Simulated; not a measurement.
# Pb2Sb2O4Cl2, HSE06: a self-consistent calculation at fixed positions

Program: an electronic-structure code (development build), plane waves with its own PAW datasets. The cell matches entry 9010005 of the Crystallography Open Database, at 0.982 times its volume per atom.

## Input

Lengths are in Å, energies in eV and positions fractional. Keys for the starting density, mixing and convergence are left out.

```yaml
crystal:
  lattice:
    - [5.568297, 0.0, 0.0]
    - [2.784149, -6.08458, 0.0]
    - [0.0, 0.0, -5.414257]
  atoms:
    - { symbol: Pb, position: [0.3812, 0.2376, 0.75] }
    - { symbol: Pb, position: [0.6188, 0.7624, 0.25] }
    - { symbol: Sb, position: [0.0795, 0.841, 0.75] }
    - { symbol: Sb, position: [0.9205, 0.159, 0.25] }
    - { symbol: O, position: [0.2183, 0.0, 0.0] }
    - { symbol: O, position: [0.7817, 0.0, 0.5] }
    - { symbol: O, position: [0.7817, 0.0, 0.0] }
    - { symbol: O, position: [0.2183, 0.0, 0.5] }
    - { symbol: Cl, position: [0.7458, 0.5084, 0.75] }
    - { symbol: Cl, position: [0.2542, 0.4916, 0.25] }
kpoints:
  mp_grid: { grid: [3, 2, 2], shift: [0, 0, 0] }
magnetization:
  spin_polarized: false
scf:
  occupations: { method: gaussian, width: 0.0364 }
hamiltonian:
  pseudopotentials: { kind: paw }
  xc: hse06
basis:
  ecutwfc: 420
```

## Result

The hybrid ran on the mesh above. Its free energy and density were then corrected to a 4×3×4 mesh, by adding the change that a PBE run showed between the two meshes.

- Free energy: -41229.0709 eV per cell, -4122.9071 eV per atom (its zero depends on the PAW datasets)
- Valence electrons: 96
- k-points at the start of the run: 8
- Spin: not polarised

Electrons near each atom are the smooth valence density's integral over a sphere (radii in Å: Pb 1.40, Sb 1.40, O 0.95, Cl 1.28). The spheres may overlap, only waves up to 11 Å⁻¹ are summed, and the values aren't ionic charges.

| Atom | Electrons |
|---|---|
| Pb 1 | 11.76 |
| Pb 2 | 11.76 |
| Sb 3 | 13.32 |
| Sb 4 | 13.32 |
| O 5 | 5.77 |
| O 6 | 5.77 |
| O 7 | 5.77 |
| O 8 | 5.77 |
| Cl 9 | 6.22 |
| Cl 10 | 6.22 |

Long-wave Fourier components of the smooth valence density, as its integral over the cell times exp(-iG·r), in electrons:

| h k l | d, Å | Re | Im |
|---|---|---|---|
| 0 1 0 | 6.085 | 26.0 | 0.00 |
| 1 0 0 | 5.063 | 9.16 | 0.00 |
| 1 1 0 | 5.063 | 9.16 | 0.00 |
| 0 1 1 | 4.045 | 0.34 | 0.00 |
| 0 1 -1 | 4.045 | -0.34 | 0.00 |
| 1 0 1 | 3.698 | 13.0 | 0.00 |
| 1 0 -1 | 3.698 | -13.0 | 0.00 |
| 1 1 1 | 3.698 | -13.0 | 0.00 |
| 1 1 -1 | 3.698 | 13.0 | 0.00 |
| 1 -1 0 | 3.279 | 15.5 | 0.00 |
| 1 2 0 | 3.279 | 15.5 | 0.00 |
| 0 2 0 | 3.042 | 2.99 | 0.00 |
| 1 -1 1 | 2.804 | 33.8 | 0.00 |
| 1 -1 -1 | 2.804 | -33.8 | 0.00 |

This state isn't known to be the ground state.
